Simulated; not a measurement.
# O6CoReSr2, r2SCAN: a self-consistent calculation at fixed positions

Program: an electronic-structure code (development build), plane waves with its own PAW datasets. The cell is strained, with displaced atoms. It was generated, and needn't be a real material.

## Input

Lengths are in Å, energies in eV and positions fractional. Keys for the starting density, mixing and convergence are left out.

```yaml
crystal:
  lattice:
    - [0.015467, 5.594135, 0.125418]
    - [5.562309, 0.015467, -0.035486]
    - [2.814249, 2.715168, -3.853974]
  atoms:
    - { symbol: O, position: [0.247164, 0.303923, 0.977851] }
    - { symbol: O, position: [0.309105, 0.765725, 0.992949] }
    - { symbol: O, position: [0.767583, 0.678544, 0.026531] }
    - { symbol: O, position: [0.712836, 0.208833, 0.016121] }
    - { symbol: Co, position: [0.970111, 0.003785, 0.990807] }
    - { symbol: Re, position: [0.473145, 0.488561, 0.030977] }
    - { symbol: Sr, position: [0.779462, 0.28358, 0.471509] }
    - { symbol: Sr, position: [0.209213, 0.710382, 0.541864] }
    - { symbol: O, position: [0.252047, 0.246412, 0.509627] }
    - { symbol: O, position: [0.734344, 0.722457, 0.532241] }
kpoints:
  mp_grid: { grid: [4, 4, 5], shift: [0.0, 0.0, 0.0] }
magnetization:
  spin_polarized: false
scf:
  occupations: { method: tetrahedron }
  lower_state_search: "off"
hamiltonian:
  pseudopotentials: { kind: paw }
  xc: r2scan
basis:
  ecutwfc: 500
```

## Result

- Free energy: -26539.4397 eV per cell, -2653.9440 eV per atom (its zero depends on the PAW datasets)
- Valence electrons: 88
- k-points at the start of the run: 42
- Spin: not polarised

Electrons near each atom are the smooth valence density's integral over a sphere (radii in Å: O 0.95, Co 1.39, Re 1.40, Sr 1.40). The spheres may overlap, only waves up to 11 Å⁻¹ are summed, and the values aren't ionic charges.

| Atom | Electrons |
|---|---|
| O 1 | 5.81 |
| O 2 | 5.84 |
| O 3 | 5.80 |
| O 4 | 5.77 |
| Co 5 | 17.10 |
| Re 6 | 15.05 |
| Sr 7 | 8.11 |
| Sr 8 | 8.08 |
| O 9 | 5.82 |
| O 10 | 5.75 |

Long-wave Fourier components of the smooth valence density, as its integral over the cell times exp(-iG·r), in electrons:

| h k l | d, Å | Re | Im |
|---|---|---|---|
| 1 0 0 | 4.643 | 3.34 | 1.31 |
| 0 1 1 | 4.555 | 2.42 | 1.66 |
| 0 1 0 | 4.499 | -2.44 | -1.34 |
| 1 0 1 | 4.447 | 2.95 | 3.93 |
| 1 1 1 | 3.954 | 21.4 | 3.39 |
| 1 -1 0 | 3.931 | 20.8 | 3.71 |
| 0 0 1 | 3.896 | 22.2 | 0.28 |
| 1 -1 -1 | 2.826 | 18.7 | 4.17 |
| 1 1 0 | 2.808 | 17.8 | 3.01 |
| 2 0 1 | 2.795 | 19.6 | 8.10 |
| 0 2 1 | 2.781 | 21.1 | -1.53 |
| 1 1 2 | 2.744 | 17.9 | 2.83 |
| 1 -1 1 | 2.712 | 16.8 | 4.54 |
| 2 1 1 | 2.408 | -3.79 | 3.27 |

This state isn't known to be the ground state.
